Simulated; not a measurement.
# WBa2ZnO6, PBE: a self-consistent calculation at fixed positions

Program: an electronic-structure code (development build), plane waves with its own PAW datasets. The cell matches entry 1537302 of the Crystallography Open Database, at 1.045 times its volume per atom.

## Input

Lengths are in Å, energies in eV and positions fractional. Keys for the starting density, mixing and convergence are left out.

```yaml
crystal:
  lattice:
    - [0.0, 4.11866, 4.11866]
    - [4.11866, 0.0, 4.11866]
    - [4.11866, 4.11866, 0.0]
  atoms:
    - { symbol: W, position: [0.0, 0.0, 0.0] }
    - { symbol: Ba, position: [0.25, 0.25, 0.25] }
    - { symbol: Ba, position: [0.75, 0.75, 0.75] }
    - { symbol: Zn, position: [0.5, 0.5, 0.5] }
    - { symbol: O, position: [0.776, 0.224, 0.224] }
    - { symbol: O, position: [0.224, 0.776, 0.224] }
    - { symbol: O, position: [0.224, 0.776, 0.776] }
    - { symbol: O, position: [0.776, 0.224, 0.776] }
    - { symbol: O, position: [0.224, 0.224, 0.776] }
    - { symbol: O, position: [0.776, 0.776, 0.224] }
kpoints:
  mp_grid: { grid: [4, 4, 4], shift: [0.0, 0.0, 0.0] }
magnetization:
  spin_polarized: false
scf:
  occupations: { method: fermi_dirac }
  lower_state_search: "off"
hamiltonian:
  pseudopotentials: { kind: paw }
  xc: pbe
basis:
  ecutwfc: 420
```

## Result

- Free energy: -29015.9579 eV per cell, -2901.5958 eV per atom (its zero depends on the PAW datasets)
- Energy extrapolated to zero smearing: -29015.9579 eV per cell
- Valence electrons: 82
- k-points at the start of the run: 8
- Spin: not polarised

Electrons near each atom are the smooth valence density's integral over a sphere (radii in Å: W 1.40, Ba 1.40, Zn 1.40, O 0.95). The spheres may overlap, only waves up to 11 Å⁻¹ are summed, and the values aren't ionic charges.

| Atom | Electrons |
|---|---|
| W 1 | 14.42 |
| Ba 2 | 7.36 |
| Ba 3 | 7.36 |
| Zn 4 | 10.98 |
| O 5 | 5.77 |
| O 6 | 5.77 |
| O 7 | 5.77 |
| O 8 | 5.77 |
| O 9 | 5.77 |
| O 10 | 5.77 |

Long-wave Fourier components of the smooth valence density, as its integral over the cell times exp(-iG·r), in electrons:

| h k l | d, Å | Re | Im |
|---|---|---|---|
| 0 1 0 | 4.756 | 5.52 | 0.00 |
| 1 0 0 | 4.756 | 5.52 | 0.00 |
| 1 1 1 | 4.756 | 5.52 | 0.00 |
| 0 0 1 | 4.756 | 5.52 | 0.00 |
| 0 1 1 | 4.119 | 19.2 | 0.00 |
| 1 0 1 | 4.119 | 19.2 | 0.00 |
| 1 1 0 | 4.119 | 19.2 | 0.00 |
| 1 -1 0 | 2.912 | 13.7 | 0.00 |
| 0 1 -1 | 2.912 | 13.7 | 0.00 |
| 1 0 -1 | 2.912 | 13.7 | 0.00 |
| 1 2 1 | 2.912 | 13.7 | 0.00 |
| 2 1 1 | 2.912 | 13.7 | 0.00 |
| 1 1 2 | 2.912 | 13.7 | 0.00 |
| 0 2 1 | 2.484 | -3.05 | 0.00 |

This state isn't known to be the ground state.
